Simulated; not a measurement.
# Nd2P4Ni4, a composed functional: a self-consistent calculation at fixed positions

Program: an electronic-structure code (development build), plane waves with its own PAW datasets. The cell is strained, with displaced atoms. It was generated, and needn't be a real material.

## Input

Lengths are in Å, energies in eV and positions fractional. Keys for the starting density, mixing and convergence are left out.

```yaml
crystal:
  lattice:
    - [-2.096706, 2.057165, 4.816104]
    - [3.982316, 0.0232, -0.097622]
    - [2.143107, 6.215233, -4.814995]
  atoms:
    - { symbol: Nd, position: [0.050281, 0.020365, 0.021772] }
    - { symbol: Nd, position: [0.526581, 0.037067, 0.52977] }
    - { symbol: P, position: [0.032131, 0.401242, 0.283238] }
    - { symbol: P, position: [0.532468, 0.438241, 0.810324] }
    - { symbol: P, position: [0.431561, 0.656688, 0.185886] }
    - { symbol: P, position: [0.9506, 0.625575, 0.664188] }
    - { symbol: Ni, position: [0.151483, 0.219461, 0.619305] }
    - { symbol: Ni, position: [0.630211, 0.243167, 0.115007] }
    - { symbol: Ni, position: [0.365522, 0.687758, 0.88735] }
    - { symbol: Ni, position: [0.860467, 0.7079, 0.350663] }
kpoints:
  mp_grid: { grid: [4, 5, 3], shift: [0.0, 0.5, 0.0] }
magnetization:
  spin_polarized: false
scf:
  occupations: { method: fermi_dirac, width: 0.0146 }
  lower_state_search: "off"
hamiltonian:
  pseudopotentials: { kind: paw }
  xc: { exchange: slater, correlation: lyp }
basis:
  ecutwfc: 420
```

## Result

- Free energy: -39962.6401 eV per cell, -3996.2640 eV per atom (its zero depends on the PAW datasets)
- Energy extrapolated to zero smearing: -39962.6148 eV per cell
- Valence electrons: 120
- k-points at the start of the run: 31
- Spin: not polarised

Electrons near each atom are the smooth valence density's integral over a sphere (radii in Å: Nd 1.40, P 1.39, Ni 1.38). The spheres may overlap, only waves up to 11 Å⁻¹ are summed, and the values aren't ionic charges.

| Atom | Electrons |
|---|---|
| Nd 1 | 11.65 |
| Nd 2 | 11.58 |
| P 3 | 5.03 |
| P 4 | 5.22 |
| P 5 | 4.92 |
| P 6 | 4.72 |
| Ni 7 | 17.97 |
| Ni 8 | 18.09 |
| Ni 9 | 18.22 |
| Ni 10 | 18.04 |

Long-wave Fourier components of the smooth valence density, as its integral over the cell times exp(-iG·r), in electrons:

| h k l | d, Å | Re | Im |
|---|---|---|---|
| 0 0 1 | 7.586 | 3.49 | -2.19 |
| 1 0 0 | 5.039 | -2.28 | -2.91 |
| 1 0 -1 | 4.763 | -44.7 | 2.00 |
| 1 0 1 | 3.795 | 13.9 | -7.52 |
| 0 0 2 | 3.793 | 9.28 | -7.55 |
| 1 -1 -1 | 3.737 | 11.6 | 0.60 |
| 0 1 0 | 3.609 | 2.36 | -2.82 |
| 1 -1 0 | 3.537 | 3.75 | -3.68 |
| 0 1 1 | 3.511 | -0.61 | 3.03 |
| 1 0 -2 | 3.460 | -3.37 | -5.76 |
| 1 -1 -2 | 3.194 | 1.89 | 0.57 |
| 0 1 -1 | 3.054 | -5.85 | 1.09 |
| 0 1 2 | 2.884 | -33.4 | -22.2 |
| 1 -1 1 | 2.851 | -34.0 | 9.60 |

This state isn't known to be the ground state.
